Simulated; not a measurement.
# Pb4Mg4Ba2, LDA: a self-consistent calculation at fixed positions

Program: an electronic-structure code (development build), plane waves with its own PAW datasets. The cell is strained, with displaced atoms. It was generated, and needn't be a real material.

## Input

Lengths are in Å, energies in eV and positions fractional. Keys for the starting density, mixing and convergence are left out.

```yaml
crystal:
  lattice:
    - [4.869087, -0.00674, 0.060483]
    - [-0.00674, 4.879004, -0.066517]
    - [0.146491, -0.161104, 11.845901]
  atoms:
    - { symbol: Pb, position: [0.985916, 0.501558, 0.862716] }
    - { symbol: Pb, position: [0.476121, 0.010762, 0.137486] }
    - { symbol: Mg, position: [0.019808, 0.004266, 0.007616] }
    - { symbol: Mg, position: [0.492092, 0.50113, 0.007024] }
    - { symbol: Mg, position: [0.007687, 0.511086, 0.630904] }
    - { symbol: Mg, position: [0.506473, 0.00498, 0.368354] }
    - { symbol: Ba, position: [0.988765, 0.49834, 0.254254] }
    - { symbol: Ba, position: [0.498478, 0.987364, 0.744921] }
    - { symbol: Pb, position: [0.982204, 0.00333, 0.502233] }
    - { symbol: Pb, position: [0.505351, 0.510731, 0.508997] }
kpoints:
  mp_grid: { grid: [4, 4, 2], shift: [0.5, 0.5, 0.0] }
magnetization:
  spin_polarized: false
scf:
  occupations: { method: fermi_dirac }
  lower_state_search: "off"
hamiltonian:
  pseudopotentials: { kind: paw }
  xc: lda
basis:
  ecutwfc: 420
```

## Result

- Free energy: -65579.3274 eV per cell, -6557.9327 eV per atom (its zero depends on the PAW datasets)
- Energy extrapolated to zero smearing: -65579.2676 eV per cell
- Valence electrons: 116
- k-points at the start of the run: 16
- Spin: not polarised

Electrons near each atom are the smooth valence density's integral over a sphere (radii in Å: Pb 1.40, Mg 1.40, Ba 1.40). The spheres may overlap, only waves up to 11 Å⁻¹ are summed, and the values aren't ionic charges.

| Atom | Electrons |
|---|---|
| Pb 1 | 12.24 |
| Pb 2 | 12.29 |
| Mg 3 | 8.93 |
| Mg 4 | 8.92 |
| Mg 5 | 9.09 |
| Mg 6 | 9.03 |
| Ba 7 | 7.37 |
| Ba 8 | 7.37 |
| Pb 9 | 12.19 |
| Pb 10 | 12.20 |

Long-wave Fourier components of the smooth valence density, as its integral over the cell times exp(-iG·r), in electrons:

| h k l | d, Å | Re | Im |
|---|---|---|---|
| 0 0 1 | 11.840 | -3.64 | 0.02 |
| 0 0 2 | 5.920 | 21.4 | -3.34 |
| 0 1 0 | 4.878 | -0.01 | 0.47 |
| 1 0 0 | 4.868 | -0.05 | -0.25 |
| 0 1 -1 | 4.554 | 1.74 | 15.5 |
| 1 0 1 | 4.542 | -0.93 | 12.4 |
| 0 1 1 | 4.467 | -1.87 | -18.0 |
| 1 0 -1 | 4.464 | 1.03 | -19.0 |
| 0 0 3 | 3.947 | -6.25 | -0.05 |
| 0 1 -2 | 3.816 | -0.18 | 2.82 |
| 1 0 2 | 3.807 | -2.94 | 3.92 |
| 0 1 2 | 3.715 | 0.14 | -2.57 |
| 1 0 -2 | 3.715 | 2.99 | -4.11 |
| 1 -1 0 | 3.450 | -8.31 | -1.63 |

This state isn't known to be the ground state.
